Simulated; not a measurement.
# V2Cu2Li2O8, a composed functional: a self-consistent calculation at fixed positions

Program: an electronic-structure code (development build), plane waves with its own PAW datasets. The cell is disordered. It was generated, and needn't be a real material.

## Input

Lengths are in Å, energies in eV and positions fractional. Keys for the starting density, mixing and convergence are left out.

```yaml
crystal:
  lattice:
    - [4.486149, -1.31446, -0.363623]
    - [0.22928, 5.056771, -1.077478]
    - [0.096025, 0.041268, 6.308321]
  atoms:
    - { symbol: V, position: [0.082914, 0.38778, 0.923049] }
    - { symbol: V, position: [0.585281, 0.334129, 0.159671] }
    - { symbol: Cu, position: [0.953568, 0.067182, 0.517136] }
    - { symbol: Cu, position: [0.401049, 0.87854, 0.426602] }
    - { symbol: Li, position: [0.636623, 0.958494, 0.814] }
    - { symbol: Li, position: [0.117262, 0.867096, 0.828395] }
    - { symbol: O, position: [0.709046, 0.946186, 0.19966] }
    - { symbol: O, position: [0.622675, 0.515232, 0.836889] }
    - { symbol: O, position: [0.345849, 0.32924, 0.46085] }
    - { symbol: O, position: [0.948463, 0.758201, 0.108372] }
    - { symbol: O, position: [0.949415, 0.48671, 0.601546] }
    - { symbol: O, position: [0.391236, 0.211727, 0.701165] }
    - { symbol: O, position: [0.005909, 0.57633, 0.359886] }
    - { symbol: O, position: [0.706311, 0.671691, 0.543397] }
kpoints:
  mp_grid: { grid: [4, 4, 3], shift: [0.0, 0.5, 0.5] }
magnetization:
  spin_polarized: false
scf:
  occupations: { method: fermi_dirac }
  lower_state_search: "off"
hamiltonian:
  pseudopotentials: { kind: paw }
  xc: { exchange: r2scan, correlation: pbe }
basis:
  ecutwfc: 500
```

## Result

- Free energy: -24027.2494 eV per cell, -1716.2321 eV per atom (its zero depends on the PAW datasets)
- Energy extrapolated to zero smearing: -24027.1047 eV per cell
- Valence electrons: 118
- k-points at the start of the run: 24
- Spin: not polarised

Electrons near each atom are the smooth valence density's integral over a sphere (radii in Å: V 1.40, Cu 1.40, Li 1.40, O 0.95). The spheres may overlap, only waves up to 11 Å⁻¹ are summed, and the values aren't ionic charges.

| Atom | Electrons |
|---|---|
| V 1 | 11.83 |
| V 2 | 11.69 |
| Cu 3 | 18.66 |
| Cu 4 | 18.51 |
| Li 5 | 3.09 |
| Li 6 | 3.00 |
| O 7 | 5.54 |
| O 8 | 5.44 |
| O 9 | 5.47 |
| O 10 | 5.49 |
| O 11 | 5.52 |
| O 12 | 5.52 |
| O 13 | 5.47 |
| O 14 | 5.51 |

Long-wave Fourier components of the smooth valence density, as its integral over the cell times exp(-iG·r), in electrons:

| h k l | d, Å | Re | Im |
|---|---|---|---|
| 0 0 1 | 6.141 | -26.4 | -5.32 |
| 0 1 0 | 4.929 | 4.33 | -4.56 |
| 1 0 0 | 4.550 | 4.37 | 4.70 |
| 0 1 -1 | 4.340 | -31.6 | -0.61 |
| 1 0 -1 | 3.871 | -4.21 | -3.35 |
| 1 -1 0 | 3.817 | 0.92 | 0.08 |
| 0 1 1 | 3.487 | -13.6 | -14.0 |
| 1 0 1 | 3.473 | 2.57 | 14.4 |
| 1 -1 1 | 3.358 | -4.78 | 1.99 |
| 1 -1 -1 | 3.137 | 2.97 | -17.8 |
| 0 0 2 | 3.070 | 22.1 | 5.12 |
| 1 1 0 | 3.011 | -5.97 | -4.04 |
| 1 1 -1 | 2.960 | -11.2 | 21.2 |
| 0 1 -2 | 2.910 | 18.0 | 1.76 |

This state isn't known to be the ground state.
